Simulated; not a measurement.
# Pt2Cu2Sn2S4, PBE: a self-consistent calculation at fixed positions

Program: an electronic-structure code (development build), plane waves with its own PAW datasets. The cell is a known structure type with other elements put in, at an estimated volume. It was generated, and needn't be a real material.

## Input

Lengths are in Å, energies in eV and positions fractional. Keys for the starting density, mixing and convergence are left out.

```yaml
crystal:
  lattice:
    - [-5.983307, 0.0, 0.0]
    - [0.0, 0.0, 3.840277]
    - [0.0, 8.116112, 1.920138]
  atoms:
    - { symbol: Pt, position: [0.75, 0.873, 0.36] }
    - { symbol: Pt, position: [0.25, 0.233, 0.64] }
    - { symbol: Cu, position: [0.751, 0.598, 0.908] }
    - { symbol: Cu, position: [0.251, 0.506, 0.092] }
    - { symbol: Sn, position: [0.133, 0.822, 0.46] }
    - { symbol: Sn, position: [0.633, 0.282, 0.54] }
    - { symbol: S, position: [0.35, 0.634, 0.832] }
    - { symbol: S, position: [0.85, 0.466, 0.168] }
    - { symbol: S, position: [0.35, 0.934, 0.232] }
    - { symbol: S, position: [0.85, 0.166, 0.768] }
kpoints:
  mp_grid: { grid: [3, 5, 3], shift: [0.0, 0.0, 0.5] }
magnetization:
  spin_polarized: false
scf:
  occupations: { method: methfessel_paxton, width: 0.0176 }
  lower_state_search: "off"
hamiltonian:
  pseudopotentials: { kind: paw }
  xc: pbe
basis:
  ecutwfc: 420
```

## Result

- Free energy: -53954.8325 eV per cell, -5395.4833 eV per atom (its zero depends on the PAW datasets)
- Energy extrapolated to zero smearing: -53954.8324 eV per cell
- Valence electrons: 126
- k-points at the start of the run: 23
- Spin: not polarised

Electrons near each atom are the smooth valence density's integral over a sphere (radii in Å: Pt 1.40, Cu 1.40, Sn 1.40, S 1.32). The spheres may overlap, only waves up to 11 Å⁻¹ are summed, and the values aren't ionic charges.

| Atom | Electrons |
|---|---|
| Pt 1 | 17.27 |
| Pt 2 | 17.27 |
| Cu 3 | 18.69 |
| Cu 4 | 18.69 |
| Sn 5 | 12.76 |
| Sn 6 | 12.76 |
| S 7 | 5.36 |
| S 8 | 5.36 |
| S 9 | 5.52 |
| S 10 | 5.52 |

Long-wave Fourier components of the smooth valence density, as its integral over the cell times exp(-iG·r), in electrons:

| h k l | d, Å | Re | Im |
|---|---|---|---|
| 0 0 1 | 8.116 | -9.03 | 0.00 |
| 1 0 1 | 4.816 | -0.90 | -2.93 |
| 1 0 -1 | 4.816 | 0.90 | 2.93 |
| 0 0 2 | 4.058 | 14.5 | 0.00 |
| 0 1 1 | 3.737 | -16.9 | 5.64 |
| 0 1 0 | 3.737 | -16.9 | 5.64 |
| 1 0 2 | 3.358 | -41.8 | 3.68 |
| 1 0 -2 | 3.358 | 41.8 | -3.68 |
| 1 1 0 | 3.170 | -8.12 | 10.9 |
| 1 1 1 | 3.170 | 8.12 | -10.9 |
| 1 -1 0 | 3.170 | 13.1 | -3.33 |
| 1 -1 -1 | 3.170 | -13.1 | 3.33 |
| 0 1 2 | 3.132 | -47.6 | 16.2 |
| 0 1 -1 | 3.132 | -47.6 | 16.2 |

This state isn't known to be the ground state.
